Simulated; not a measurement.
# Ti2F6Hf, r2SCAN: a self-consistent calculation at fixed positions

Program: an electronic-structure code (development build), plane waves with its own PAW datasets. The cell is a known structure type with other elements put in, at an estimated volume. It was generated, and needn't be a real material.

## Input

Lengths are in Å, energies in eV and positions fractional. Keys for the starting density, mixing and convergence are left out.

```yaml
crystal:
  lattice:
    - [0.0, 3.874336, 0.0]
    - [4.975644, -1.937168, 0.0]
    - [-1.53705, 1.937168, -6.244459]
  atoms:
    - { symbol: Ti, position: [0.822, 0.2495, 0.6055] }
    - { symbol: Ti, position: [0.178, 0.7505, 0.3945] }
    - { symbol: F, position: [0.298, 0.185, 0.589] }
    - { symbol: F, position: [0.702, 0.815, 0.411] }
    - { symbol: Hf, position: [0.0, 0.0, 0.0] }
    - { symbol: F, position: [0.974, 0.634, 0.686] }
    - { symbol: F, position: [0.026, 0.366, 0.314] }
    - { symbol: F, position: [0.66, 0.203, 0.883] }
    - { symbol: F, position: [0.34, 0.797, 0.117] }
kpoints:
  mp_grid: { grid: [5, 4, 3], shift: [0.0, 0.5, 0.5] }
magnetization:
  spin_polarized: false
scf:
  occupations: { method: gaussian, width: 0.0998 }
  lower_state_search: "off"
hamiltonian:
  pseudopotentials: { kind: paw }
  xc: r2scan
basis:
  ecutwfc: 500
```

## Result

- Free energy: -25603.6613 eV per cell, -2844.8513 eV per atom (its zero depends on the PAW datasets)
- Energy extrapolated to zero smearing: -25603.6290 eV per cell
- Valence electrons: 92
- k-points at the start of the run: 30
- Spin: not polarised

Electrons near each atom are the smooth valence density's integral over a sphere (radii in Å: Ti 1.40, F 0.96, Hf 1.40). The spheres may overlap, only waves up to 11 Å⁻¹ are summed, and the values aren't ionic charges.

| Atom | Electrons |
|---|---|
| Ti 1 | 11.92 |
| Ti 2 | 11.92 |
| F 3 | 6.83 |
| F 4 | 6.83 |
| Hf 5 | 23.79 |
| F 6 | 6.82 |
| F 7 | 6.82 |
| F 8 | 6.80 |
| F 9 | 6.80 |

Long-wave Fourier components of the smooth valence density, as its integral over the cell times exp(-iG·r), in electrons:

| h k l | d, Å | Re | Im |
|---|---|---|---|
| 0 0 1 | 6.245 | 0.29 | 0.00 |
| 0 1 0 | 4.831 | 21.9 | 0.00 |
| 0 1 -1 | 4.359 | 5.73 | 0.00 |
| 1 0 0 | 3.540 | 28.1 | 0.00 |
| 1 -1 1 | 3.540 | 28.1 | 0.00 |
| 0 1 1 | 3.444 | 35.3 | 0.00 |
| 1 0 1 | 3.377 | -4.05 | 0.00 |
| 1 -1 0 | 3.377 | -4.05 | 0.00 |
| 0 0 2 | 3.122 | 19.8 | 0.00 |
| 0 1 -2 | 2.965 | 31.2 | 0.00 |
| 1 0 -1 | 2.850 | 16.4 | 0.00 |
| 1 -1 2 | 2.850 | 16.4 | 0.00 |
| 1 0 2 | 2.609 | 4.05 | 0.00 |
| 1 -1 -1 | 2.609 | 4.05 | 0.00 |

This state isn't known to be the ground state.
